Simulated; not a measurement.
# Ge2Ag2Ti2, r2SCAN: a self-consistent calculation at fixed positions

Program: an electronic-structure code (development build), plane waves with its own PAW datasets. The cell is a known structure type with other elements put in, at an estimated volume. It was generated, and needn't be a real material.

## Input

Lengths are in Å, energies in eV and positions fractional. Keys for the starting density, mixing and convergence are left out.

```yaml
crystal:
  lattice:
    - [0.0, 3.81876762, 0.0]
    - [3.81876762, 0.0, 0.0]
    - [1.90938381, 1.90938381, -7.23038683]
  atoms:
    - { symbol: Ge, position: [0.122, 0.122, 0.756] }
    - { symbol: Ge, position: [0.878, 0.878, 0.244] }
    - { symbol: Ag, position: [0.327, 0.327, 0.346] }
    - { symbol: Ag, position: [0.673, 0.673, 0.654] }
    - { symbol: Ti, position: [0.5, 0.0, 0.0] }
    - { symbol: Ti, position: [0.0, 0.5, 0.0] }
kpoints:
  mp_grid: { grid: [5, 5, 3], shift: [0.5, 0.5, 0.0] }
magnetization:
  spin_polarized: false
scf:
  occupations: { method: fermi_dirac }
  lower_state_search: "off"
hamiltonian:
  pseudopotentials: { kind: paw }
  xc: r2scan
basis:
  ecutwfc: 500
```

## Result

- Free energy: -28822.2562 eV per cell, -4803.7094 eV per atom (its zero depends on the PAW datasets)
- Energy extrapolated to zero smearing: -28822.1697 eV per cell
- Valence electrons: 90
- k-points at the start of the run: 24
- Spin: not polarised

Electrons near each atom are the smooth valence density's integral over a sphere (radii in Å: Ge 1.40, Ag 1.40, Ti 1.40). The spheres may overlap, only waves up to 11 Å⁻¹ are summed, and the values aren't ionic charges.

| Atom | Electrons |
|---|---|
| Ge 1 | 13.19 |
| Ge 2 | 13.19 |
| Ag 3 | 18.01 |
| Ag 4 | 18.01 |
| Ti 5 | 11.17 |
| Ti 6 | 11.17 |

Long-wave Fourier components of the smooth valence density, as its integral over the cell times exp(-iG·r), in electrons:

| h k l | d, Å | Re | Im |
|---|---|---|---|
| 0 0 1 | 7.230 | 2.76 | 0.00 |
| 0 1 0 | 3.692 | 2.18 | 0.00 |
| 0 1 1 | 3.692 | 2.18 | 0.00 |
| 1 0 0 | 3.692 | 2.18 | 0.00 |
| 1 0 1 | 3.692 | 2.18 | 0.00 |
| 0 0 2 | 3.615 | -14.7 | 0.00 |
| 0 1 2 | 2.993 | 12.2 | 0.00 |
| 0 1 -1 | 2.993 | 12.2 | 0.00 |
| 1 0 2 | 2.993 | 12.2 | 0.00 |
| 1 0 -1 | 2.993 | 12.2 | 0.00 |
| 1 1 1 | 2.700 | 28.2 | 0.00 |
| 1 -1 0 | 2.700 | 28.2 | 0.00 |
| 1 1 0 | 2.530 | -24.2 | 0.00 |
| 1 1 2 | 2.530 | -24.2 | 0.00 |

This state isn't known to be the ground state.
